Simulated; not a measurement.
# F4Ni2, PBEsol: a self-consistent calculation at fixed positions

Program: an electronic-structure code (development build), plane waves with its own PAW datasets. The cell is strained, with displaced atoms. It was generated, and needn't be a real material.

## Input

Lengths are in Å, energies in eV and positions fractional. Keys for the starting density, mixing and convergence are left out.

```yaml
crystal:
  lattice:
    - [4.693855, -0.006279, 0.008292]
    - [-0.006279, 4.716632, 0.028743]
    - [0.005499, 0.019062, 3.141798]
  atoms:
    - { symbol: F, position: [0.309172, 0.305224, 0.004865] }
    - { symbol: F, position: [0.19426, 0.800123, 0.4921] }
    - { symbol: F, position: [0.696344, 0.699596, 0.007412] }
    - { symbol: F, position: [0.812032, 0.201026, 0.49737] }
    - { symbol: Ni, position: [0.999368, 0.990895, 0.992217] }
    - { symbol: Ni, position: [0.496556, 0.51163, 0.505294] }
kpoints:
  mp_grid: { grid: [4, 4, 6], shift: [0.0, 0.0, 0.0] }
magnetization:
  spin_polarized: false
scf:
  occupations: { method: fermi_dirac, width: 0.0299 }
  lower_state_search: "off"
hamiltonian:
  pseudopotentials: { kind: paw }
  xc: pbesol
basis:
  ecutwfc: 420
```

## Result

- Free energy: -14808.8644 eV per cell, -2468.1441 eV per atom (its zero depends on the PAW datasets)
- Energy extrapolated to zero smearing: -14808.8570 eV per cell
- Valence electrons: 64
- k-points at the start of the run: 52
- Spin: not polarised

Electrons near each atom are the smooth valence density's integral over a sphere (radii in Å: F 0.96, Ni 1.38). The spheres may overlap, only waves up to 11 Å⁻¹ are summed, and the values aren't ionic charges.

| Atom | Electrons |
|---|---|
| F 1 | 6.66 |
| F 2 | 6.68 |
| F 3 | 6.68 |
| F 4 | 6.66 |
| Ni 5 | 17.58 |
| Ni 6 | 17.60 |

Long-wave Fourier components of the smooth valence density, as its integral over the cell times exp(-iG·r), in electrons:

| h k l | d, Å | Re | Im |
|---|---|---|---|
| 0 1 0 | 4.716 | -0.23 | 2.05 |
| 1 0 0 | 4.694 | 0.19 | -0.29 |
| 1 -1 0 | 3.332 | 30.5 | 0.71 |
| 1 1 0 | 3.322 | 30.5 | 0.17 |
| 0 0 1 | 3.142 | -0.01 | 0.33 |
| 0 1 1 | 2.630 | 19.0 | 0.08 |
| 1 0 1 | 2.615 | 18.0 | 0.66 |
| 1 0 -1 | 2.607 | 18.1 | 0.23 |
| 0 1 -1 | 2.600 | 18.6 | -0.35 |
| 0 2 0 | 2.358 | 8.75 | -0.10 |
| 2 0 0 | 2.347 | 9.88 | 1.11 |
| 1 1 1 | 2.296 | -16.0 | 2.69 |
| 1 -1 -1 | 2.293 | 16.1 | -2.70 |
| 1 -1 1 | 2.279 | 15.9 | -1.02 |

This state isn't known to be the ground state.
